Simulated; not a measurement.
# KF, r2SCAN: a self-consistent calculation at fixed positions

Program: an electronic-structure code (development build), plane waves with its own PAW datasets. The cell is strained, with displaced atoms. It was generated, and needn't be a real material.

## Input

Lengths are in Å, energies in eV and positions fractional. Keys for the starting density, mixing and convergence are left out.

```yaml
crystal:
  lattice:
    - [0.010088, 2.646104, 2.742918]
    - [2.729525, -0.01036, 2.763366]
    - [2.741334, 2.678361, -0.022169]
  atoms:
    - { symbol: K, position: [0.998738, 0.015478, 0.966133] }
    - { symbol: F, position: [0.507475, 0.475761, 0.536141] }
kpoints:
  mp_grid: { grid: [6, 6, 6], shift: [0.0, 0.0, 0.0] }
magnetization:
  spin_polarized: false
scf:
  occupations: { method: fermi_dirac }
  lower_state_search: "off"
hamiltonian:
  pseudopotentials: { kind: paw }
  xc: r2scan
basis:
  ecutwfc: 500
```

## Result

- Free energy: -2355.1204 eV per cell, -1177.5602 eV per atom (its zero depends on the PAW datasets)
- Energy extrapolated to zero smearing: -2355.1204 eV per cell
- Valence electrons: 16
- k-points at the start of the run: 112
- Spin: not polarised

Electrons near each atom are the smooth valence density's integral over a sphere (radii in Å: K 1.40, F 0.96). The spheres may overlap, only waves up to 11 Å⁻¹ are summed, and the values aren't ionic charges.

| Atom | Electrons |
|---|---|
| K 1 | 7.86 |
| F 2 | 6.71 |

Long-wave Fourier components of the smooth valence density, as its integral over the cell times exp(-iG·r), in electrons:

| h k l | d, Å | Re | Im |
|---|---|---|---|
| 0 0 1 | 3.166 | -0.43 | 2.42 |
| 0 1 0 | 3.148 | -0.42 | -1.38 |
| 1 1 1 | 3.132 | -0.47 | 1.34 |
| 1 0 0 | 3.116 | -0.47 | 0.31 |
| 1 1 0 | 2.764 | 10.0 | 0.15 |
| 0 1 1 | 2.730 | 9.90 | 0.13 |
| 1 0 1 | 2.667 | 9.44 | -0.44 |
| 1 0 -1 | 1.943 | 6.50 | 0.13 |
| 1 2 1 | 1.942 | 6.61 | 0.19 |
| 0 1 -1 | 1.935 | 6.17 | 0.59 |
| 1 1 2 | 1.916 | 6.10 | -0.41 |
| 2 1 1 | 1.904 | 6.33 | -0.29 |
| 1 -1 0 | 1.900 | 6.30 | -0.47 |
| 1 1 -1 | 1.668 | -1.11 | -1.59 |

This state isn't known to be the ground state.
